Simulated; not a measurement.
# Ir4Sb12, a composed functional: a self-consistent calculation at fixed positions

Program: an electronic-structure code (development build), plane waves with its own PAW datasets. The cell is strained, with displaced atoms. It was generated, and needn't be a real material.

## Input

Lengths are in Å, energies in eV and positions fractional. Keys for the starting density, mixing and convergence are left out.

```yaml
crystal:
  lattice:
    - [-4.674506, 4.627825, 4.62741]
    - [4.61571, -4.662127, 4.602916]
    - [4.628626, 4.616246, -4.661712]
  atoms:
    - { symbol: Ir, position: [0.503534, 0.496498, 0.489307] }
    - { symbol: Ir, position: [0.999139, 0.000211, 0.498421] }
    - { symbol: Ir, position: [0.513307, 0.016434, 0.005541] }
    - { symbol: Ir, position: [0.995488, 0.483581, 0.996652] }
    - { symbol: Sb, position: [0.498067, 0.1508, 0.349107] }
    - { symbol: Sb, position: [0.805655, 0.148331, 0.646485] }
    - { symbol: Sb, position: [0.494444, 0.838876, 0.651976] }
    - { symbol: Sb, position: [0.180946, 0.838445, 0.331018] }
    - { symbol: Sb, position: [0.351882, 0.500187, 0.154416] }
    - { symbol: Sb, position: [0.668334, 0.823974, 0.161488] }
    - { symbol: Sb, position: [0.66804, 0.505826, 0.847144] }
    - { symbol: Sb, position: [0.353056, 0.186386, 0.856573] }
    - { symbol: Sb, position: [0.171753, 0.348802, 0.510997] }
    - { symbol: Sb, position: [0.152745, 0.649959, 0.813191] }
    - { symbol: Sb, position: [0.835468, 0.658858, 0.507726] }
    - { symbol: Sb, position: [0.841086, 0.342235, 0.186514] }
kpoints:
  mp_grid: { grid: [3, 3, 3], shift: [0.5, 0.5, 0.5] }
magnetization:
  spin_polarized: false
scf:
  occupations: { method: fermi_dirac }
  lower_state_search: "off"
hamiltonian:
  pseudopotentials: { kind: paw }
  xc:
    exchange: { pbe: { weight: 1.0, kappa: 0.929, mu: 0.1714 } }
    correlation: lda
basis:
  ecutwfc: 420
```

## Result

- Free energy: -125832.6690 eV per cell, -7864.5418 eV per atom (its zero depends on the PAW datasets)
- Energy extrapolated to zero smearing: -125832.6646 eV per cell
- Valence electrons: 248
- k-points at the start of the run: 14
- Spin: not polarised

Electrons near each atom are the smooth valence density's integral over a sphere (radii in Å: Ir 1.40, Sb 1.40). The spheres may overlap, only waves up to 11 Å⁻¹ are summed, and the values aren't ionic charges.

| Atom | Electrons |
|---|---|
| Ir 1 | 16.33 |
| Ir 2 | 16.25 |
| Ir 3 | 16.32 |
| Ir 4 | 16.29 |
| Sb 5 | 13.28 |
| Sb 6 | 13.29 |
| Sb 7 | 13.22 |
| Sb 8 | 13.24 |
| Sb 9 | 13.27 |
| Sb 10 | 13.26 |
| Sb 11 | 13.22 |
| Sb 12 | 13.28 |
| Sb 13 | 13.24 |
| Sb 14 | 13.20 |
| Sb 15 | 13.30 |
| Sb 16 | 13.32 |

Long-wave Fourier components of the smooth valence density, as the integral over the cell of the density times exp(-iG·r), in electrons:

| h k l | d, Å | Re | Im |
|---|---|---|---|
| 1 0 -1 | 6.573 | -14.2 | -1.47 |
| 1 -1 0 | 6.569 | -15.3 | -0.56 |
| 0 1 -1 | 6.556 | -16.0 | -1.03 |
| 1 0 0 | 6.507 | -17.2 | 3.77 |
| 0 0 1 | 6.504 | -15.5 | -1.72 |
| 0 1 0 | 6.490 | -15.5 | -2.30 |
| 1 -1 1 | 4.622 | -44.6 | -2.76 |
| 1 -1 -1 | 4.622 | -43.7 | -0.07 |
| 1 1 -1 | 4.615 | -43.7 | 3.36 |
| 2 -1 -1 | 3.797 | -13.7 | -3.93 |
| 1 1 -2 | 3.789 | -14.8 | 0.94 |
| 1 -2 1 | 3.787 | -10.8 | -2.27 |
| 2 -1 0 | 3.784 | -11.9 | 0.73 |
| 2 0 -1 | 3.783 | -11.3 | 0.85 |

This state isn't known to be the ground state.
